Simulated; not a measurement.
# Cd4Lu, a composed functional: a self-consistent calculation at fixed positions

Program: an electronic-structure code (development build), plane waves with its own PAW datasets. The cell is a known structure type with other elements put in, then strained and with its atoms displaced. It was generated, and needn't be a real material.

## Input

Lengths are in Å, energies in eV and positions fractional. Keys for the starting density, mixing and convergence are left out.

```yaml
crystal:
  lattice:
    - [0.104664, 0.061117, 4.370718]
    - [3.536699, -3.537117, 2.220283]
    - [3.593637, 3.698719, -2.052402]
  atoms:
    - { symbol: Cd, position: [0.392771, 0.796387, 0.603886] }
    - { symbol: Cd, position: [0.16366, 0.425093, 0.780108] }
    - { symbol: Cd, position: [0.617164, 0.19253, 0.406204] }
    - { symbol: Cd, position: [0.776511, 0.600052, 0.20106] }
    - { symbol: Lu, position: [0.007348, 0.997999, 0.005805] }
kpoints:
  mp_grid: { grid: [5, 4, 4], shift: [0.5, 0.5, 0.5] }
magnetization:
  spin_polarized: false
scf:
  occupations: { method: fermi_dirac }
  lower_state_search: "off"
hamiltonian:
  pseudopotentials: { kind: paw }
  xc: { exchange: { rpw86: 0.58, pbe: 0.42 }, correlation: vwn5 }
basis:
  ecutwfc: 420
```

## Result

- Free energy: -48204.3866 eV per cell, -9640.8773 eV per atom (its zero depends on the PAW datasets)
- Energy extrapolated to zero smearing: -48204.3413 eV per cell
- Valence electrons: 105
- k-points at the start of the run: 40
- Spin: not polarised

Electrons near each atom are the smooth valence density's integral over a sphere (radii in Å: Cd 1.40, Lu 1.40). The spheres may overlap, only waves up to 11 Å⁻¹ are summed, and the values aren't ionic charges.

| Atom | Electrons |
|---|---|
| Cd 1 | 18.84 |
| Cd 2 | 18.83 |
| Cd 3 | 18.83 |
| Cd 4 | 18.85 |
| Lu 5 | 22.86 |

Long-wave Fourier components of the smooth valence density, as its integral over the cell times exp(-iG·r), in electrons:

| h k l | d, Å | Re | Im |
|---|---|---|---|
| 0 0 1 | 5.208 | 1.90 | 0.61 |
| 0 1 0 | 4.985 | 3.17 | 2.95 |
| 1 1 0 | 3.801 | 6.57 | -3.24 |
| 1 0 0 | 3.789 | 6.29 | 1.83 |
| 1 1 -1 | 3.704 | 5.78 | -0.24 |
| 1 0 -1 | 3.647 | 1.51 | -3.40 |
| 0 1 -1 | 3.645 | 6.25 | 4.50 |
| 0 1 1 | 3.560 | 3.30 | -0.69 |
| 1 0 1 | 2.693 | 64.8 | 3.19 |
| 1 1 1 | 2.680 | 2.46 | -4.57 |
| 0 0 2 | 2.604 | 2.25 | -4.16 |
| 1 2 0 | 2.589 | 63.6 | 1.31 |
| 1 1 -2 | 2.579 | 63.1 | 1.99 |
| 1 -1 0 | 2.577 | -0.57 | 1.69 |

This state isn't known to be the ground state.
